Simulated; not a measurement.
# O7Y2B2, a composed functional: a self-consistent calculation at fixed positions

Program: an electronic-structure code (development build), plane waves with its own PAW datasets. The cell is a known structure type with other elements put in, at an estimated volume. It was generated, and needn't be a real material.

## Input

Lengths are in Å, energies in eV and positions fractional. Keys for the starting density, mixing and convergence are left out.

```yaml
crystal:
  lattice:
    - [3.184449, 4.161379, 0.0]
    - [3.184449, -4.161379, 0.0]
    - [1.013559, 0.0, -4.472028]
  atoms:
    - { symbol: O, position: [0.3934, 0.0782, 0.7863] }
    - { symbol: O, position: [0.9218, 0.6066, 0.2137] }
    - { symbol: O, position: [0.6066, 0.9218, 0.2137] }
    - { symbol: O, position: [0.0782, 0.3934, 0.7863] }
    - { symbol: O, position: [0.0, 0.0, 0.5] }
    - { symbol: O, position: [0.3934, 0.3934, 0.2792] }
    - { symbol: O, position: [0.6066, 0.6066, 0.7208] }
    - { symbol: "Y", position: [0.30944, 0.69056, 0.0] }
    - { symbol: "Y", position: [0.69056, 0.30944, 0.0] }
    - { symbol: B, position: [0.22379, 0.22379, 0.59156] }
    - { symbol: B, position: [0.77621, 0.77621, 0.40844] }
kpoints:
  mp_grid: { grid: [4, 4, 4], shift: [0.5, 0.5, 0.5] }
magnetization:
  spin_polarized: false
scf:
  occupations: { method: gaussian, width: 0.0726 }
  lower_state_search: "off"
hamiltonian:
  pseudopotentials: { kind: paw }
  xc: { exchange: { slater: 0.63, b88: 0.37 }, correlation: pbe }
basis:
  ecutwfc: 420
```

## Result

- Free energy: -11715.2491 eV per cell, -1065.0226 eV per atom (its zero depends on the PAW datasets)
- Energy extrapolated to zero smearing: -11715.2318 eV per cell
- Valence electrons: 70
- k-points at the start of the run: 20
- Spin: not polarised

Electrons near each atom are the smooth valence density's integral over a sphere (radii in Å: O 0.95, Y 1.40, B 1.15). The spheres may overlap, only waves up to 11 Å⁻¹ are summed, and the values aren't ionic charges.

| Atom | Electrons |
|---|---|
| O 1 | 5.74 |
| O 2 | 5.74 |
| O 3 | 5.74 |
| O 4 | 5.74 |
| O 5 | 5.65 |
| O 6 | 5.76 |
| O 7 | 5.76 |
| Y 8 | 9.79 |
| Y 9 | 9.79 |
| B 10 | 3.71 |
| B 11 | 3.71 |

Long-wave Fourier components of the smooth valence density, as its integral over the cell times exp(-iG·r), in electrons:

| h k l | d, Å | Re | Im |
|---|---|---|---|
| 0 1 0 | 4.978 | -7.27 | 0.00 |
| 1 0 0 | 4.978 | -7.27 | 0.00 |
| 0 0 1 | 4.472 | 9.63 | 0.00 |
| 1 -1 0 | 4.161 | 0.15 | 0.00 |
| 1 0 1 | 3.665 | -2.32 | 0.00 |
| 0 1 1 | 3.665 | -2.32 | 0.00 |
| 1 1 0 | 3.106 | -2.62 | 0.00 |
| 0 1 -1 | 3.067 | -12.6 | 0.00 |
| 1 0 -1 | 3.067 | -12.6 | 0.00 |
| 1 -1 1 | 3.046 | -17.5 | 0.00 |
| 1 -1 -1 | 3.046 | -17.5 | 0.00 |
| 1 1 1 | 2.865 | 14.9 | 0.00 |
| 1 -2 0 | 2.533 | 4.38 | 0.00 |
| 2 -1 0 | 2.533 | 4.38 | 0.00 |

This state isn't known to be the ground state.
